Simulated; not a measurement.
# Co2O2CaSb2, PBE with on-site exact exchange: a self-consistent calculation at fixed positions

Program: an electronic-structure code (development build), plane waves with its own PAW datasets. The cell is a known structure type with other elements put in, at an estimated volume. It was generated, and needn't be a real material.

## Input

Lengths are in Å, energies in eV and positions fractional. Keys for the starting density, mixing and convergence are left out.

```yaml
crystal:
  lattice:
    - [2.70572129, 4.68644522, 0.0]
    - [-2.70572129, 4.68644522, 0.0]
    - [0.0, 0.0, 8.01269596]
  atoms:
    - { symbol: Co, position: [0.6667, 0.6666, 0.7], spin: 3.0 }
    - { symbol: Co, position: [0.3333, 0.3334, 0.3], spin: 3.0 }
    - { symbol: O, position: [0.6667, 0.6666, 0.45], spin: 0.0 }
    - { symbol: O, position: [0.3333, 0.3334, 0.55], spin: 0.0 }
    - { symbol: Ca, position: [0.0, 0.0, 0.0], spin: 0.0 }
    - { symbol: Sb, position: [0.6667, 0.6666, 0.25], spin: 0.0 }
    - { symbol: Sb, position: [0.3333, 0.3334, 0.75], spin: 0.0 }
kpoints:
  mp_grid: { grid: [4, 4, 3], shift: [0.0, 0.0, 0.0] }
magnetization:
  spin_polarized: true
scf:
  occupations: { method: fermi_dirac }
hamiltonian:
  pseudopotentials: { kind: paw }
  xc: pbe
  hubbard:
    projectors: all-electron-ortho-atomic
    sites: [{ species: Co, l: d, exx: { coeff: 0.19 } }]
basis:
  ecutwfc: 420
```

## Result

- Free energy: -26149.2647 eV per cell, -3735.6092 eV per atom (its zero depends on the PAW datasets)
- Energy extrapolated to zero smearing: -26149.2167 eV per cell
- Valence electrons: 86
- k-points at the start of the run: 17
- Spin: collinear
- Total spin moment of the cell: about 5.6 μB

Electrons near each atom are the smooth valence density's integral over a sphere (radii in Å: Co 1.39, O 0.95, Ca 1.40, Sb 1.40). The spheres may overlap, only waves up to 11 Å⁻¹ are summed, and the values aren't ionic charges. The spin moments are the program's own, from other spheres that don't overlap.

| Atom | Electrons | Spin moment, μB |
|---|---|---|
| Co 1 | 15.84 | 2.46 |
| Co 2 | 15.84 | 2.46 |
| O 3 | 6.01 | 0.00 |
| O 4 | 6.01 | 0.00 |
| Ca 5 | 8.21 | 0.02 |
| Sb 6 | 14.16 | 0.00 |
| Sb 7 | 14.16 | 0.00 |

Long-wave Fourier components of the smooth valence density, as its integral over the cell times exp(-iG·r), in electrons:

| h k l | d, Å | Re | Im |
|---|---|---|---|
| 0 0 1 | 8.013 | -12.1 | 0.00 |
| 0 1 0 | 4.686 | -24.4 | 0.00 |
| 1 0 0 | 4.686 | -24.4 | 0.00 |
| 1 1 0 | 4.686 | -24.4 | 0.00 |
| 0 1 1 | 4.045 | 14.4 | 0.00 |
| 0 1 -1 | 4.045 | 17.5 | 0.00 |
| 1 0 1 | 4.045 | 14.4 | 0.00 |
| 1 0 -1 | 4.045 | 17.5 | 0.00 |
| 1 1 1 | 4.045 | 17.5 | 0.00 |
| 1 1 -1 | 4.045 | 14.4 | 0.00 |
| 0 0 2 | 4.006 | -29.2 | 0.00 |
| 0 1 2 | 3.045 | 29.2 | 0.00 |
| 0 1 -2 | 3.045 | 12.8 | 0.00 |
| 1 0 2 | 3.045 | 29.2 | 0.00 |

This state isn't known to be the ground state.
